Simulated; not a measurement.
# CH4, a composed functional: a self-consistent calculation at fixed positions

Program: an electronic-structure code (development build), plane waves with its own PAW datasets. The system is an isolated atom, molecule or cluster in a periodic box.

## Input

Lengths are in Å, energies in eV and positions fractional. Keys for the starting density, mixing and convergence are left out.

```yaml
crystal:
  lattice:
    - [8.682088, 0.0, 0.0]
    - [0.0, 8.639746, 0.0]
    - [0.0, 0.0, 8.760294]
  atoms:
    - { symbol: C, position: [0.519799804, 0.473635645, 0.495020627] }
    - { symbol: H, position: [0.489121247, 0.587698964, 0.4593464] }
    - { symbol: H, position: [0.584180614, 0.430400088, 0.406627463] }
    - { symbol: H, position: [0.589709751, 0.474205961, 0.593372537] }
    - { symbol: H, position: [0.410290249, 0.412301036, 0.50856699] }
kpoints:
  mp_grid: { grid: [1, 1, 1], shift: [0.0, 0.0, 0.0] }
magnetization:
  spin_polarized: false
scf:
  occupations: { method: fixed }
  lower_state_search: "off"
hamiltonian:
  pseudopotentials: { kind: paw }
  xc: { exchange: r2scan, correlation: pbe }
basis:
  ecutwfc: 500
```

## Result

- Free energy: -317.1039 eV per cell, -63.4208 eV per atom (its zero depends on the PAW datasets)
- Valence electrons: 8
- k-points at the start of the run: 1
- Spin: not polarised

Electrons near each atom are the smooth valence density's integral over a sphere (radii in Å: C 1.06, H 0.66). The spheres may overlap, only waves up to 11 Å⁻¹ are summed, and the values aren't ionic charges.

| Atom | Electrons |
|---|---|
| C 1 | 4.75 |
| H 2 | 0.91 |
| H 3 | 0.97 |
| H 4 | 0.92 |
| H 5 | 0.87 |

Long-wave Fourier components of the smooth valence density, as its integral over the cell times exp(-iG·r), in electrons:

| h k l | d, Å | Re | Im |
|---|---|---|---|
| 0 0 1 | 8.760 | -7.23 | -0.30 |
| 1 0 0 | 8.682 | -7.13 | 0.88 |
| 0 1 0 | 8.640 | -7.12 | -1.17 |
| 1 0 1 | 6.167 | 6.48 | -0.40 |
| 1 0 -1 | 6.167 | 6.45 | -0.99 |
| 0 1 1 | 6.151 | 6.43 | 1.26 |
| 0 1 -1 | 6.151 | 6.46 | 0.82 |
| 1 1 0 | 6.124 | 6.48 | 0.13 |
| 1 -1 0 | 6.124 | 6.24 | -1.82 |
| 1 1 1 | 5.019 | -5.85 | -0.49 |
| 1 1 -1 | 5.019 | -5.86 | 0.11 |
| 1 -1 1 | 5.019 | -5.69 | 1.39 |
| 1 -1 -1 | 5.019 | -5.70 | 1.70 |
| 0 0 2 | 4.380 | 5.35 | 0.50 |

This state isn't known to be the ground state.
